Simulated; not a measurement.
# CZr, PBE: a self-consistent calculation at fixed positions

Program: an electronic-structure code (development build), plane waves with its own PAW datasets. The cell matches entry 1539492 of the Crystallography Open Database, at 1.046 times its volume per atom.

## Input

Lengths are in Å, energies in eV and positions fractional. Keys for the starting density, mixing and convergence are left out.

```yaml
crystal:
  lattice:
    - [0.0, 2.400397, 2.400397]
    - [2.400397, 0.0, 2.400397]
    - [2.400397, 2.400397, 0.0]
  atoms:
    - { symbol: C, position: [0.0, 0.0, 0.0] }
    - { symbol: Zr, position: [0.5, 0.5, 0.5] }
kpoints:
  mp_grid: { grid: [6, 6, 6], shift: [0.0, 0.0, 0.0] }
magnetization:
  spin_polarized: false
scf:
  occupations: { method: fermi_dirac, width: 0.0517 }
  lower_state_search: "off"
hamiltonian:
  pseudopotentials: { kind: paw }
  xc: pbe
basis:
  ecutwfc: 420
```

## Result

- Free energy: -4436.4291 eV per cell, -2218.2145 eV per atom (its zero depends on the PAW datasets)
- Energy extrapolated to zero smearing: -4436.4274 eV per cell
- Valence electrons: 16
- k-points at the start of the run: 16
- Spin: not polarised

Electrons near each atom are the smooth valence density's integral over a sphere (radii in Å: C 1.06, Zr 1.40). The spheres may overlap, only waves up to 11 Å⁻¹ are summed, and the values aren't ionic charges.

| Atom | Electrons |
|---|---|
| C 1 | 3.74 |
| Zr 2 | 10.12 |

Long-wave Fourier components of the smooth valence density, as its integral over the cell times exp(-iG·r), in electrons:

| h k l | d, Å | Re | Im |
|---|---|---|---|
| 0 0 1 | 2.772 | -3.15 | 0.00 |
| 0 1 0 | 2.772 | -3.15 | 0.00 |
| 1 0 0 | 2.772 | -3.15 | 0.00 |
| 1 1 1 | 2.772 | -3.15 | 0.00 |
| 0 1 1 | 2.400 | 6.13 | 0.00 |
| 1 0 1 | 2.400 | 6.13 | 0.00 |
| 1 1 0 | 2.400 | 6.13 | 0.00 |
| 0 1 -1 | 1.697 | 2.82 | 0.00 |
| 1 0 -1 | 1.697 | 2.82 | 0.00 |
| 1 1 2 | 1.697 | 2.82 | 0.00 |
| 1 2 1 | 1.697 | 2.82 | 0.00 |
| 1 -1 0 | 1.697 | 2.82 | 0.00 |
| 2 1 1 | 1.697 | 2.82 | 0.00 |
| 0 1 2 | 1.448 | -0.93 | 0.00 |

This state isn't known to be the ground state.
